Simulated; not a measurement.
# Zr2F8Au2, a composed functional: a self-consistent calculation at fixed positions

Program: an electronic-structure code (development build), plane waves with its own PAW datasets. The cell is a known structure type with other elements put in, at an estimated volume. It was generated, and needn't be a real material.

## Input

Lengths are in Å, energies in eV and positions fractional. Keys for the starting density, mixing and convergence are left out.

```yaml
crystal:
  lattice:
    - [0.0, 5.660796, 0.0]
    - [5.660796, 0.0, 0.0]
    - [2.830398, 2.830398, -5.427219]
  atoms:
    - { symbol: Zr, position: [0.25, 0.25, 0.5] }
    - { symbol: Zr, position: [0.75, 0.75, 0.5] }
    - { symbol: F, position: [0.781, 0.281, 0.762] }
    - { symbol: F, position: [0.281, 0.457, 0.762] }
    - { symbol: F, position: [0.457, 0.957, 0.762] }
    - { symbol: F, position: [0.957, 0.781, 0.762] }
    - { symbol: F, position: [0.719, 0.543, 0.238] }
    - { symbol: F, position: [0.219, 0.719, 0.238] }
    - { symbol: F, position: [0.043, 0.219, 0.238] }
    - { symbol: F, position: [0.543, 0.043, 0.238] }
    - { symbol: Au, position: [0.5, 0.0, 0.0] }
    - { symbol: Au, position: [0.0, 0.5, 0.0] }
kpoints:
  mp_grid: { grid: [4, 4, 4], shift: [0.0, 0.0, 0.0] }
magnetization:
  spin_polarized: false
scf:
  occupations: { method: fermi_dirac, width: 0.0503 }
  lower_state_search: "off"
hamiltonian:
  pseudopotentials: { kind: paw }
  xc: { exchange: r2scan, correlation: pbesol }
basis:
  ecutwfc: 500
```

## Result

- Free energy: -41239.6302 eV per cell, -3436.6359 eV per atom (its zero depends on the PAW datasets)
- Energy extrapolated to zero smearing: -41239.5865 eV per cell
- Valence electrons: 118
- k-points at the start of the run: 13
- Spin: not polarised

Electrons near each atom are the smooth valence density's integral over a sphere (radii in Å: Zr 1.40, F 0.96, Au 1.40). The spheres may overlap, only waves up to 11 Å⁻¹ are summed, and the values aren't ionic charges.

| Atom | Electrons |
|---|---|
| Zr 1 | 9.71 |
| Zr 2 | 9.71 |
| F 3 | 6.85 |
| F 4 | 6.85 |
| F 5 | 6.85 |
| F 6 | 6.85 |
| F 7 | 6.85 |
| F 8 | 6.85 |
| F 9 | 6.85 |
| F 10 | 6.85 |
| Au 11 | 19.20 |
| Au 12 | 19.20 |

Long-wave Fourier components of the smooth valence density, as its integral over the cell times exp(-iG·r), in electrons:

| h k l | d, Å | Re | Im |
|---|---|---|---|
| 0 0 1 | 5.427 | 17.8 | 0.00 |
| 1 1 1 | 4.003 | -26.4 | 0.00 |
| 1 -1 0 | 4.003 | -26.4 | 0.00 |
| 1 1 0 | 3.221 | -38.3 | 0.00 |
| 1 1 2 | 3.221 | -38.3 | 0.00 |
| 1 -1 1 | 3.221 | -38.3 | 0.00 |
| 1 -1 -1 | 3.221 | -38.3 | 0.00 |
| 0 2 1 | 2.830 | 14.2 | 0.00 |
| 2 0 1 | 2.830 | 14.2 | 0.00 |
| 0 0 2 | 2.714 | -8.93 | 0.00 |
| 0 2 0 | 2.510 | 8.77 | 0.00 |
| 0 2 2 | 2.510 | 8.77 | 0.00 |
| 2 0 0 | 2.510 | 8.77 | 0.00 |
| 2 0 2 | 2.510 | 8.77 | 0.00 |

This state isn't known to be the ground state.
